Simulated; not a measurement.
# Ni, PBE: a self-consistent calculation at fixed positions

Program: an electronic-structure code (development build), plane waves with its own PAW datasets. The system is an isolated atom, molecule or cluster in a periodic box.

## Input

Lengths are in Å, energies in eV and positions fractional. Keys for the starting density, mixing and convergence are left out.

```yaml
crystal:
  lattice:
    - [11.30433, 0.0, 0.0]
    - [0.0, 11.901668, 0.0]
    - [0.0, 0.0, 9.256697]
  atoms:
    - { symbol: Ni, position: [0.643956, 0.776022, 0.372463] }
kpoints:
  mp_grid: { grid: [1, 1, 1], shift: [0.0, 0.0, 0.0] }
magnetization:
  spin_polarized: false
scf:
  occupations: { method: methfessel_paxton, width: 0.0136 }
  lower_state_search: "off"
hamiltonian:
  pseudopotentials: { kind: paw }
  xc: pbe
basis:
  ecutwfc: 420
```

## Result

- Free energy: -5834.2292 eV per cell, -5834.2292 eV per atom (its zero depends on the PAW datasets)
- Energy extrapolated to zero smearing: -5834.2270 eV per cell
- Valence electrons: 18
- k-points at the start of the run: 1
- Spin: not polarised

Electrons near each atom are the smooth valence density's integral over a sphere (radii in Å: Ni 1.38). The spheres may overlap, only waves up to 11 Å⁻¹ are summed, and the values aren't ionic charges.

| Atom | Electrons |
|---|---|
| Ni 1 | 16.84 |

Long-wave Fourier components of the smooth valence density, as its integral over the cell times exp(-iG·r), in electrons:

| h k l | d, Å | Re | Im |
|---|---|---|---|
| 0 1 0 | 11.902 | 2.86 | 17.4 |
| 1 0 0 | 11.304 | -10.8 | 13.8 |
| 0 0 1 | 9.257 | -12.1 | -12.5 |
| 1 1 0 | 8.196 | -15.0 | -8.28 |
| 1 -1 0 | 8.196 | 11.6 | 12.7 |
| 0 1 1 | 7.307 | 10.1 | -13.6 |
| 0 1 -1 | 7.307 | -14.0 | -9.67 |
| 1 0 1 | 7.162 | 16.9 | -1.75 |
| 1 0 -1 | 7.162 | -2.28 | -16.8 |
| 1 1 1 | 6.136 | 4.38 | 16.0 |
| 1 1 -1 | 6.136 | 15.9 | -4.88 |
| 1 -1 1 | 6.136 | 1.00 | -16.6 |
| 1 -1 -1 | 6.136 | -16.6 | -0.47 |
| 0 2 0 | 5.951 | -15.7 | 5.31 |

This state isn't known to be the ground state.
